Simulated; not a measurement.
# YbSe2Na, a composed functional: a self-consistent calculation at fixed positions

Program: an electronic-structure code (development build), plane waves with its own PAW datasets. The cell is a known structure type with other elements put in, then strained and with its atoms displaced. It was generated, and needn't be a real material.

## Input

Lengths are in Å, energies in eV and positions fractional. Keys for the starting density, mixing and convergence are left out.

```yaml
crystal:
  lattice:
    - [3.963051, 0.03224, 0.006682]
    - [-1.953605, 3.476204, -0.002467]
    - [-1.960951, 1.149689, 6.549258]
  atoms:
    - { symbol: Yb, position: [0.018197, 0.005936, 0.001905] }
    - { symbol: Se, position: [0.270828, 0.733663, 0.775083] }
    - { symbol: Se, position: [0.752384, 0.278703, 0.227183] }
    - { symbol: Na, position: [0.511986, 0.508966, 0.496682] }
kpoints:
  mp_grid: { grid: [3, 3, 2], shift: [0, 0, 0] }
magnetization:
  spin_polarized: false
scf:
  occupations: { method: fermi_dirac }
hamiltonian:
  pseudopotentials: { kind: paw }
  xc: { exchange: pbesol, correlation: pbesol, exx: { coeff: 0.16 } }
basis:
  ecutwfc: 420
```

## Result

The hybrid ran on the mesh above. Its free energy and density were then corrected to a 5×5×3 mesh, by adding the change that a PBEsol run showed between the two meshes.

- Free energy: -26045.5585 eV per cell, -6511.3896 eV per atom (its zero depends on the PAW datasets)
- Valence electrons: 65
- k-points at the start of the run: 10
- Spin: not polarised

Electrons near each atom are the smooth valence density's integral over a sphere (radii in Å: Yb 1.40, Se 1.40, Na 1.40). The spheres may overlap, only waves up to 11 Å⁻¹ are summed, and the values aren't ionic charges.

| Atom | Electrons |
|---|---|
| Yb 1 | 22.18 |
| Se 2 | 15.15 |
| Se 3 | 15.16 |
| Na 4 | 8.30 |

Long-wave Fourier components of the smooth valence density, as its integral over the cell times exp(-iG·r), in electrons:

| h k l | d, Å | Re | Im |
|---|---|---|---|
| 0 0 1 | 6.552 | 17.9 | -0.46 |
| 0 1 0 | 3.438 | 7.30 | -0.14 |
| 1 0 0 | 3.420 | 9.17 | -1.38 |
| 1 -1 -1 | 3.371 | 11.6 | -0.90 |
| 0 1 1 | 3.291 | 1.00 | -0.03 |
| 0 0 2 | 3.276 | 2.10 | 0.19 |
| 1 0 -1 | 3.269 | 1.06 | -0.91 |
| 1 -1 0 | 3.235 | 1.46 | -0.69 |
| 0 1 -1 | 2.846 | 42.6 | -1.55 |
| 1 0 1 | 2.839 | 42.7 | -4.00 |
| 1 -1 -2 | 2.805 | 42.9 | -1.64 |
| 0 1 2 | 2.611 | 5.57 | -0.66 |
| 1 0 -2 | 2.598 | 3.95 | -0.35 |
| 1 -1 1 | 2.585 | 1.87 | -1.06 |

This state isn't known to be the ground state.
